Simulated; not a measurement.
# Pb2Ti2O6, PBE +U: a self-consistent calculation at fixed positions

Program: an electronic-structure code (development build), plane waves with its own PAW datasets. The cell matches entry 1011028 of the Crystallography Open Database, at 1.033 times its volume per atom.

## Input

Lengths are in Å, energies in eV and positions fractional. Keys for the starting density, mixing and convergence are left out.

```yaml
crystal:
  lattice:
    - [4.04365392, 4.25695666, 0.0]
    - [4.04365392, -4.25695666, 0.0]
    - [0.0, 0.0, 3.91728973]
  atoms:
    - { symbol: Pb, position: [0.0, 0.0, 0.0] }
    - { symbol: Pb, position: [0.5, 0.5, 0.0] }
    - { symbol: Ti, position: [0.0, 0.5, 0.5] }
    - { symbol: Ti, position: [0.5, 0.0, 0.5] }
    - { symbol: O, position: [0.0, 0.5, 0.0] }
    - { symbol: O, position: [0.5, 0.0, 0.0] }
    - { symbol: O, position: [0.25, 0.25, 0.5] }
    - { symbol: O, position: [0.75, 0.75, 0.5] }
    - { symbol: O, position: [0.25, 0.75, 0.5] }
    - { symbol: O, position: [0.75, 0.25, 0.5] }
kpoints:
  mp_grid: { grid: [3, 3, 5], shift: [0.5, 0.5, 0.0] }
magnetization:
  spin_polarized: true
scf:
  occupations: { method: gaussian, width: 0.1314 }
hamiltonian:
  pseudopotentials: { kind: paw }
  xc: pbe
  hubbard:
    projectors: all-electron-ortho-atomic
    sites: [{ species: Ti, l: d, u_eff: 1.5 }]
basis:
  ecutwfc: 420
```

## Result

- Free energy: -32221.5847 eV per cell, -3222.1585 eV per atom (its zero depends on the PAW datasets)
- Energy extrapolated to zero smearing: -32221.5847 eV per cell
- Valence electrons: 88
- k-points at the start of the run: 12
- Spin: collinear, with every site's spin moment under 0.01 μB

Electrons near each atom are the smooth valence density's integral over a sphere (radii in Å: Pb 1.40, Ti 1.40, O 0.95). The spheres may overlap, only waves up to 11 Å⁻¹ are summed, and the values aren't ionic charges.

| Atom | Electrons |
|---|---|
| Pb 1 | 11.72 |
| Pb 2 | 11.72 |
| Ti 3 | 11.41 |
| Ti 4 | 11.41 |
| O 5 | 5.68 |
| O 6 | 5.68 |
| O 7 | 5.59 |
| O 8 | 5.59 |
| O 9 | 5.64 |
| O 10 | 5.64 |

Long-wave Fourier components of the smooth valence density, as the integral over the cell of the density times exp(-iG·r), in electrons:

| h k l | d, Å | Re | Im |
|---|---|---|---|
| 1 -1 0 | 4.257 | -8.69 | 0.00 |
| 1 1 0 | 4.044 | -8.67 | 0.00 |
| 0 0 1 | 3.917 | -8.64 | 0.00 |
| 0 2 0 | 2.932 | 19.6 | 0.00 |
| 2 0 0 | 2.932 | 19.6 | 0.00 |
| 1 -1 1 | 2.883 | 19.2 | 0.00 |
| 1 -1 -1 | 2.883 | 19.2 | 0.00 |
| 1 1 1 | 2.814 | 18.7 | 0.00 |
| 1 1 -1 | 2.814 | 18.7 | 0.00 |
| 0 2 1 | 2.347 | 21.7 | 0.00 |
| 0 2 -1 | 2.347 | 21.7 | 0.00 |
| 2 0 1 | 2.347 | 21.7 | 0.00 |
| 2 0 -1 | 2.347 | 21.7 | 0.00 |
| 2 -2 0 | 2.128 | 39.7 | 0.00 |

This state isn't known to be the ground state.
